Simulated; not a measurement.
# S2Ge4, PBE: a self-consistent calculation at fixed positions

Program: an electronic-structure code (development build), plane waves with its own PAW datasets. The cell is a known structure type with other elements put in, then strained and with its atoms displaced. It was generated, and needn't be a real material.

## Input

Lengths are in Å, energies in eV and positions fractional. Keys for the starting density, mixing and convergence are left out.

```yaml
crystal:
  lattice:
    - [5.099187, 0.01841, -0.070246]
    - [-2.533649, 4.32276, 0.08626]
    - [-0.09377, 0.078822, 6.989754]
  atoms:
    - { symbol: S, position: [0.423163, 0.712289, 0.242083] }
    - { symbol: S, position: [0.62974, 0.311287, 0.774151] }
    - { symbol: Ge, position: [0.987311, 0.047311, 0.06497] }
    - { symbol: Ge, position: [0.940376, 0.994272, 0.519662] }
    - { symbol: Ge, position: [0.675339, 0.320011, 0.198868] }
    - { symbol: Ge, position: [0.337196, 0.669992, 0.797898] }
kpoints:
  mp_grid: { grid: [4, 4, 3], shift: [0.0, 0.5, 0.0] }
magnetization:
  spin_polarized: false
scf:
  occupations: { method: fermi_dirac }
  lower_state_search: "off"
hamiltonian:
  pseudopotentials: { kind: paw }
  xc: pbe
basis:
  ecutwfc: 420
```

## Result

- Free energy: -18980.7712 eV per cell, -3163.4619 eV per atom (its zero depends on the PAW datasets)
- Energy extrapolated to zero smearing: -18980.6943 eV per cell
- Valence electrons: 68
- k-points at the start of the run: 24
- Spin: not polarised

Electrons near each atom are the smooth valence density's integral over a sphere (radii in Å: S 1.32, Ge 1.40). The spheres may overlap, only waves up to 11 Å⁻¹ are summed, and the values aren't ionic charges.

| Atom | Electrons |
|---|---|
| S 1 | 5.07 |
| S 2 | 5.01 |
| Ge 3 | 12.47 |
| Ge 4 | 12.31 |
| Ge 5 | 12.47 |
| Ge 6 | 12.33 |

Long-wave Fourier components of the smooth valence density, as its integral over the cell times exp(-iG·r), in electrons:

| h k l | d, Å | Re | Im |
|---|---|---|---|
| 0 0 1 | 6.986 | 7.93 | -3.50 |
| 1 0 0 | 4.408 | 4.43 | 6.62 |
| 1 -1 0 | 4.378 | 5.94 | 9.05 |
| 0 1 0 | 4.331 | 9.39 | -3.10 |
| 1 -1 -1 | 3.770 | 4.30 | 2.00 |
| 1 0 -1 | 3.748 | -17.1 | 0.57 |
| 0 1 1 | 3.720 | -17.1 | -7.68 |
| 1 0 1 | 3.708 | 9.65 | -5.47 |
| 1 -1 1 | 3.653 | -13.8 | -2.23 |
| 0 1 -1 | 3.643 | 8.36 | -0.04 |
| 0 0 2 | 3.493 | -6.08 | -9.76 |
| 1 -1 -2 | 2.779 | 28.6 | 12.0 |
| 1 0 -2 | 2.754 | 14.8 | 12.2 |
| 0 1 2 | 2.750 | 12.2 | -10.6 |

This state isn't known to be the ground state.
